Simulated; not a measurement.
# Al2AgSe4, r2SCAN: a self-consistent calculation at fixed positions

Program: an electronic-structure code (development build), plane waves with its own PAW datasets. The cell is a known structure type with other elements put in, then strained and with its atoms displaced. It was generated, and needn't be a real material.

## Input

Lengths are in Å, energies in eV and positions fractional. Keys for the starting density, mixing and convergence are left out.

```yaml
crystal:
  lattice:
    - [0.007644, 5.518176, -0.007702]
    - [5.545042, 0.007644, 0.023101]
    - [2.75461, 2.770156, -5.272691]
  atoms:
    - { symbol: Al, position: [0.773234, 0.241695, 0.48803] }
    - { symbol: Ag, position: [0.982632, 0.977626, 0.028173] }
    - { symbol: Se, position: [0.414904, 0.44284, 0.729238] }
    - { symbol: Se, position: [0.564599, 0.093566, 0.315781] }
    - { symbol: Se, position: [0.891152, 0.886791, 0.717069] }
    - { symbol: Se, position: [0.154919, 0.597507, 0.275948] }
    - { symbol: Al, position: [0.485062, 0.475398, 0.015417] }
kpoints:
  mp_grid: { grid: [4, 4, 4], shift: [0.0, 0.5, 0.5] }
magnetization:
  spin_polarized: false
scf:
  occupations: { method: fermi_dirac }
  lower_state_search: "off"
hamiltonian:
  pseudopotentials: { kind: paw }
  xc: r2scan
basis:
  ecutwfc: 500
```

## Result

- Free energy: -30601.0860 eV per cell, -4371.5837 eV per atom (its zero depends on the PAW datasets)
- Energy extrapolated to zero smearing: -30600.9997 eV per cell
- Valence electrons: 89
- k-points at the start of the run: 32
- Spin: not polarised

Electrons near each atom are the smooth valence density's integral over a sphere (radii in Å: Al 1.40, Ag 1.40, Se 1.40). The spheres may overlap, only waves up to 11 Å⁻¹ are summed, and the values aren't ionic charges.

| Atom | Electrons |
|---|---|
| Al 1 | 2.49 |
| Ag 2 | 18.09 |
| Se 3 | 15.21 |
| Se 4 | 15.22 |
| Se 5 | 15.21 |
| Se 6 | 15.29 |
| Al 7 | 2.57 |

Long-wave Fourier components of the smooth valence density, as its integral over the cell times exp(-iG·r), in electrons:

| h k l | d, Å | Re | Im |
|---|---|---|---|
| 0 0 1 | 5.280 | 3.61 | -2.18 |
| 0 1 0 | 4.926 | 12.2 | 4.91 |
| 1 0 1 | 4.896 | 9.77 | -1.19 |
| 0 1 1 | 4.893 | 7.99 | -0.56 |
| 1 0 0 | 4.885 | 8.65 | -1.18 |
| 1 1 1 | 3.917 | 16.2 | 7.25 |
| 1 -1 0 | 3.906 | 15.5 | 3.76 |
| 1 -1 1 | 3.152 | 16.7 | 39.7 |
| 1 1 0 | 3.152 | 16.8 | 44.1 |
| 1 1 2 | 3.140 | 5.58 | -44.0 |
| 1 -1 -1 | 3.128 | 15.9 | -40.6 |
| 0 1 -1 | 2.983 | 11.5 | 6.19 |
| 1 0 2 | 2.971 | 15.2 | -4.41 |
| 1 0 -1 | 2.964 | 20.1 | 0.04 |

This state isn't known to be the ground state.
